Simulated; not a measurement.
# V3TmB, PBE: a self-consistent calculation at fixed positions

Program: an electronic-structure code (development build), plane waves with its own PAW datasets. The cell is a known structure type with other elements put in, at an estimated volume. It was generated, and needn't be a real material.

## Input

Lengths are in Å, energies in eV and positions fractional. Keys for the starting density, mixing and convergence are left out.

```yaml
crystal:
  lattice:
    - [4.09032592, 0.0, 0.0]
    - [0.0, 4.09032592, 0.0]
    - [0.0, 0.0, 4.09032592]
  atoms:
    - { symbol: V, position: [0.0, 0.5, 0.5], spin: 2.0 }
    - { symbol: V, position: [0.5, 0.0, 0.5], spin: -2.0 }
    - { symbol: V, position: [0.5, 0.5, 0.0], spin: 2.0 }
    - { symbol: Tm, position: [0.0, 0.0, 0.0], spin: -2.0 }
    - { symbol: B, position: [0.5, 0.5, 0.5] }
kpoints:
  mp_grid: { grid: [5, 5, 5], shift: [0.0, 0.0, 0.0] }
magnetization:
  spin_polarized: true
scf:
  occupations: { method: fermi_dirac }
hamiltonian:
  pseudopotentials: { kind: paw }
  xc: pbe
basis:
  ecutwfc: 420
```

## Result

- Free energy: -21803.1503 eV per cell, -4360.6301 eV per atom (its zero depends on the PAW datasets)
- Energy extrapolated to zero smearing: -21802.9551 eV per cell
- Valence electrons: 65
- k-points at the start of the run: 18
- Spin: collinear
- Total spin moment of the cell: about -1.9 μB

Electrons near each atom are the smooth valence density's integral over a sphere (radii in Å: V 1.40, Tm 1.40, B 1.15). The spheres may overlap, only waves up to 11 Å⁻¹ are summed, and the values aren't ionic charges. The spin moments are the program's own, from other spheres that don't overlap.

| Atom | Electrons | Spin moment, μB |
|---|---|---|
| V 1 | 12.56 | -0.08 |
| V 2 | 12.56 | -0.08 |
| V 3 | 12.56 | -0.08 |
| Tm 4 | 21.22 | -1.49 |
| B 5 | 3.55 | -0.01 |

Long-wave Fourier components of the smooth valence density, as its integral over the cell times exp(-iG·r), in electrons:

| h k l | d, Å | Re | Im |
|---|---|---|---|
| 0 0 1 | 4.090 | 6.16 | 0.00 |
| 0 1 0 | 4.090 | 6.16 | 0.00 |
| 1 0 0 | 4.090 | 6.16 | 0.00 |
| 0 1 1 | 2.892 | 8.70 | 0.00 |
| 0 1 -1 | 2.892 | 8.70 | 0.00 |
| 1 0 1 | 2.892 | 8.71 | 0.00 |
| 1 0 -1 | 2.892 | 8.71 | 0.00 |
| 1 1 0 | 2.892 | 8.70 | 0.00 |
| 1 -1 0 | 2.892 | 8.70 | 0.00 |
| 1 1 1 | 2.362 | 32.7 | 0.00 |
| 1 1 -1 | 2.362 | 32.7 | 0.00 |
| 1 -1 1 | 2.362 | 32.7 | 0.00 |
| 1 -1 -1 | 2.362 | 32.7 | 0.00 |
| 0 0 2 | 2.045 | 29.8 | 0.00 |

This state isn't known to be the ground state. An open f shell has many self-consistent states, and a run often ends in a higher one.
